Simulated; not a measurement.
# IrSi3La, PBE: a self-consistent calculation at fixed positions

Program: an electronic-structure code (development build), plane waves with its own PAW datasets. The cell is strained, with displaced atoms. It was generated, and needn't be a real material.

## Input

Lengths are in Å, energies in eV and positions fractional. Keys for the starting density, mixing and convergence are left out.

```yaml
crystal:
  lattice:
    - [-0.035877, 4.072857, 0.008553]
    - [4.335074, -0.035877, 0.150594]
    - [1.976602, 2.008665, -4.770693]
  atoms:
    - { symbol: Ir, position: [0.003582, 0.010757, 0.990051] }
    - { symbol: Si, position: [0.76231, 0.778196, 0.464232] }
    - { symbol: Si, position: [0.607019, 0.108601, 0.794362] }
    - { symbol: Si, position: [0.128519, 0.587826, 0.785676] }
    - { symbol: La, position: [0.353414, 0.368887, 0.291619] }
kpoints:
  mp_grid: { grid: [5, 5, 4], shift: [0.5, 0.5, 0.0] }
magnetization:
  spin_polarized: false
scf:
  occupations: { method: fermi_dirac }
  lower_state_search: "off"
hamiltonian:
  pseudopotentials: { kind: paw }
  xc: pbe
basis:
  ecutwfc: 420
```

## Result

- Free energy: -20096.4548 eV per cell, -4019.2910 eV per atom (its zero depends on the PAW datasets)
- Energy extrapolated to zero smearing: -20096.4248 eV per cell
- Valence electrons: 40
- k-points at the start of the run: 51
- Spin: not polarised

Electrons near each atom are the smooth valence density's integral over a sphere (radii in Å: Ir 1.40, Si 1.40, La 1.40). The spheres may overlap, only waves up to 11 Å⁻¹ are summed, and the values aren't ionic charges.

| Atom | Electrons |
|---|---|
| Ir 1 | 16.63 |
| Si 2 | 3.70 |
| Si 3 | 3.97 |
| Si 4 | 3.72 |
| La 5 | 8.34 |

Long-wave Fourier components of the smooth valence density, as its integral over the cell times exp(-iG·r), in electrons:

| h k l | d, Å | Re | Im |
|---|---|---|---|
| 0 0 1 | 4.841 | 10.6 | -1.90 |
| 0 1 0 | 4.058 | 8.65 | -3.56 |
| 0 1 1 | 3.850 | 9.50 | 2.70 |
| 1 0 0 | 3.761 | 8.63 | -3.11 |
| 1 0 1 | 3.747 | 8.93 | 3.00 |
| 1 -1 0 | 2.991 | 12.8 | 1.25 |
| 1 1 1 | 2.940 | 12.5 | -0.57 |
| 0 1 -1 | 2.679 | 11.3 | -3.36 |
| 1 -1 1 | 2.598 | 6.84 | -3.43 |
| 1 1 0 | 2.572 | 6.97 | 3.48 |
| 1 0 -1 | 2.536 | 10.5 | -2.31 |
| 1 0 2 | 2.523 | 10.5 | 2.51 |
| 0 1 2 | 2.504 | 10.6 | 1.87 |
| 1 -1 -1 | 2.495 | 6.43 | 3.48 |

This state isn't known to be the ground state.
